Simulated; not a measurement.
# Cr4S7SeCd2, PBE: a self-consistent calculation at fixed positions

Program: an electronic-structure code (development build), plane waves with its own PAW datasets. The cell is a crystal's, with a point defect. It was generated, and needn't be a real material.

## Input

Lengths are in Å, energies in eV and positions fractional. Keys for the starting density, mixing and convergence are left out.

```yaml
crystal:
  lattice:
    - [-0.004457, 5.133585, 5.091292]
    - [5.100514, 0.003395, 5.08344]
    - [5.092601, 5.117819, 0.011308]
  atoms:
    - { symbol: Cr, position: [0.607945, 0.643212, 0.614724] }
    - { symbol: Cr, position: [0.133222, 0.612099, 0.63164] }
    - { symbol: Cr, position: [0.607809, 0.626094, 0.130696] }
    - { symbol: Cr, position: [0.610272, 0.121064, 0.620429] }
    - { symbol: S, position: [0.388263, 0.401253, 0.389404] }
    - { symbol: S, position: [0.402219, 0.847705, 0.892939] }
    - { symbol: S, position: [0.394682, 0.393565, 0.834505] }
    - { symbol: S, position: [0.865136, 0.418976, 0.850395] }
    - { symbol: S, position: [0.831049, 0.398708, 0.360613] }
    - { symbol: S, position: [0.852794, 0.86492, 0.866952] }
    - { symbol: Se, position: [0.355313, 0.820196, 0.418516] }
    - { symbol: S, position: [0.835539, 0.860841, 0.446182] }
    - { symbol: Cd, position: [0.999753, 0.009656, 0.991947] }
    - { symbol: Cd, position: [0.23127, 0.284955, 0.237268] }
kpoints:
  mp_grid: { grid: [3, 3, 3], shift: [0.5, 0.0, 0.5] }
magnetization:
  spin_polarized: false
scf:
  occupations: { method: fermi_dirac }
  lower_state_search: "off"
hamiltonian:
  pseudopotentials: { kind: paw }
  xc: pbe
basis:
  ecutwfc: 420
```

## Result

- Free energy: -41807.0079 eV per cell, -2986.2149 eV per atom (its zero depends on the PAW datasets)
- Energy extrapolated to zero smearing: -41806.5921 eV per cell
- Valence electrons: 154
- k-points at the start of the run: 14
- Spin: not polarised

Electrons near each atom are the smooth valence density's integral over a sphere (radii in Å: Cr 1.40, S 1.32, Se 1.40, Cd 1.40). The spheres may overlap, only waves up to 11 Å⁻¹ are summed, and the values aren't ionic charges.

| Atom | Electrons |
|---|---|
| Cr 1 | 13.49 |
| Cr 2 | 13.72 |
| Cr 3 | 13.64 |
| Cr 4 | 13.42 |
| S 5 | 5.54 |
| S 6 | 5.48 |
| S 7 | 5.48 |
| S 8 | 5.41 |
| S 9 | 5.43 |
| S 10 | 5.37 |
| Se 11 | 15.37 |
| S 12 | 5.47 |
| Cd 13 | 18.89 |
| Cd 14 | 18.90 |

Long-wave Fourier components of the smooth valence density, as its integral over the cell times exp(-iG·r), in electrons:

| h k l | d, Å | Re | Im |
|---|---|---|---|
| 1 0 0 | 5.901 | -9.97 | -7.54 |
| 1 1 1 | 5.895 | -10.3 | -0.26 |
| 0 1 0 | 5.889 | -3.72 | 12.8 |
| 0 0 1 | 5.877 | -10.6 | -0.73 |
| 1 0 1 | 5.124 | 5.11 | 7.21 |
| 0 1 1 | 5.099 | 0.00 | -6.86 |
| 1 1 0 | 5.082 | 5.05 | -7.55 |
| 1 -1 0 | 3.619 | 21.0 | 12.4 |
| 2 1 1 | 3.615 | 38.6 | 7.87 |
| 1 1 2 | 3.610 | 39.1 | 2.12 |
| 0 1 -1 | 3.601 | 23.1 | -13.1 |
| 1 2 1 | 3.601 | 23.2 | -8.96 |
| 1 0 -1 | 3.598 | 38.6 | 2.85 |
| 2 0 1 | 3.091 | 27.5 | 22.4 |

This state isn't known to be the ground state.
